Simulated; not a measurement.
# H12B4, r2SCAN: a self-consistent calculation at fixed positions

Program: an electronic-structure code (development build), plane waves with its own PAW datasets. The cell is a slab in vacuum. It was generated, and needn't be a real material.

## Input

Lengths are in Å, energies in eV and positions fractional. Keys for the starting density, mixing and convergence are left out.

```yaml
crystal:
  lattice:
    - [7.677327, 0.0, 0.0]
    - [-1.351621, 6.041288, 0.0]
    - [0.0, 0.0, 19.85688841]
  atoms:
    - { symbol: H, position: [0.354777, 0.941968, 0.51526427] }
    - { symbol: H, position: [0.925596, 0.751933, 0.4651149] }
    - { symbol: H, position: [0.295663, 0.344947, 0.5450512] }
    - { symbol: H, position: [0.968286, 0.322807, 0.42806304] }
    - { symbol: H, position: [0.210829, 0.624036, 0.52882846] }
    - { symbol: H, position: [0.638118, 0.215337, 0.56699034] }
    - { symbol: H, position: [0.473165, 0.661532, 0.53044091] }
    - { symbol: H, position: [0.013697, 0.060465, 0.48590417] }
    - { symbol: H, position: [0.321791, 0.692453, 0.44730241] }
    - { symbol: H, position: [0.776094, 0.919326, 0.48709872] }
    - { symbol: H, position: [0.607557, 0.371774, 0.45276382] }
    - { symbol: H, position: [0.899563, 0.365432, 0.57193696] }
    - { symbol: B, position: [0.340725, 0.752046, 0.49375607] }
    - { symbol: B, position: [0.893821, 0.91642, 0.46425644] }
    - { symbol: B, position: [0.313491, 0.532859, 0.55733217] }
    - { symbol: B, position: [0.036168, 0.165987, 0.43389011] }
kpoints:
  mp_grid: { grid: [3, 3, 1], shift: [0.5, 0.0, 0.0] }
magnetization:
  spin_polarized: false
scf:
  occupations: { method: fermi_dirac }
  lower_state_search: "off"
hamiltonian:
  pseudopotentials: { kind: paw }
  xc: r2scan
efield:
  axis: 3
  dipole_correction: true
basis:
  ecutwfc: 500
```

## Result

- Free energy: -801.1004 eV per cell, -50.0688 eV per atom (its zero depends on the PAW datasets)
- Energy extrapolated to zero smearing: -801.0172 eV per cell
- Valence electrons: 24
- k-points at the start of the run: 5
- Spin: not polarised

Electrons near each atom are the smooth valence density's integral over a sphere (radii in Å: H 0.66, B 1.15). The spheres may overlap, only waves up to 11 Å⁻¹ are summed, and the values aren't ionic charges.

| Atom | Electrons |
|---|---|
| H 1 | 0.75 |
| H 2 | 0.87 |
| H 3 | 0.79 |
| H 4 | 0.74 |
| H 5 | 0.86 |
| H 6 | 0.40 |
| H 7 | 0.69 |
| H 8 | 0.91 |
| H 9 | 0.97 |
| H 10 | 0.93 |
| H 11 | 0.45 |
| H 12 | 0.42 |
| B 13 | 3.51 |
| B 14 | 3.67 |
| B 15 | 3.06 |
| B 16 | 2.84 |

Long-wave Fourier components of the smooth valence density, as its integral over the cell times exp(-iG·r), in electrons:

| h k l | d, Å | Re | Im |
|---|---|---|---|
| 0 0 1 | 19.857 | -22.6 | -0.80 |
| 0 0 2 | 9.928 | 18.8 | 1.45 |
| 1 0 0 | 7.492 | 2.56 | -3.42 |
| 1 0 1 | 7.010 | -1.23 | 1.09 |
| 1 0 -1 | 7.010 | -3.26 | 5.52 |
| 0 0 3 | 6.619 | -13.6 | -1.86 |
| 0 1 0 | 6.041 | 0.21 | 1.85 |
| 1 0 2 | 5.980 | -0.50 | 0.95 |
| 1 0 -2 | 5.980 | 3.31 | -6.94 |
| 0 1 1 | 5.780 | -0.36 | -4.03 |
| 0 1 -1 | 5.780 | -0.31 | -0.21 |
| 1 -1 0 | 5.302 | 1.10 | 6.69 |
| 0 1 2 | 5.161 | 0.66 | 6.21 |
| 0 1 -2 | 5.161 | 0.69 | -0.56 |

This state isn't known to be the ground state.
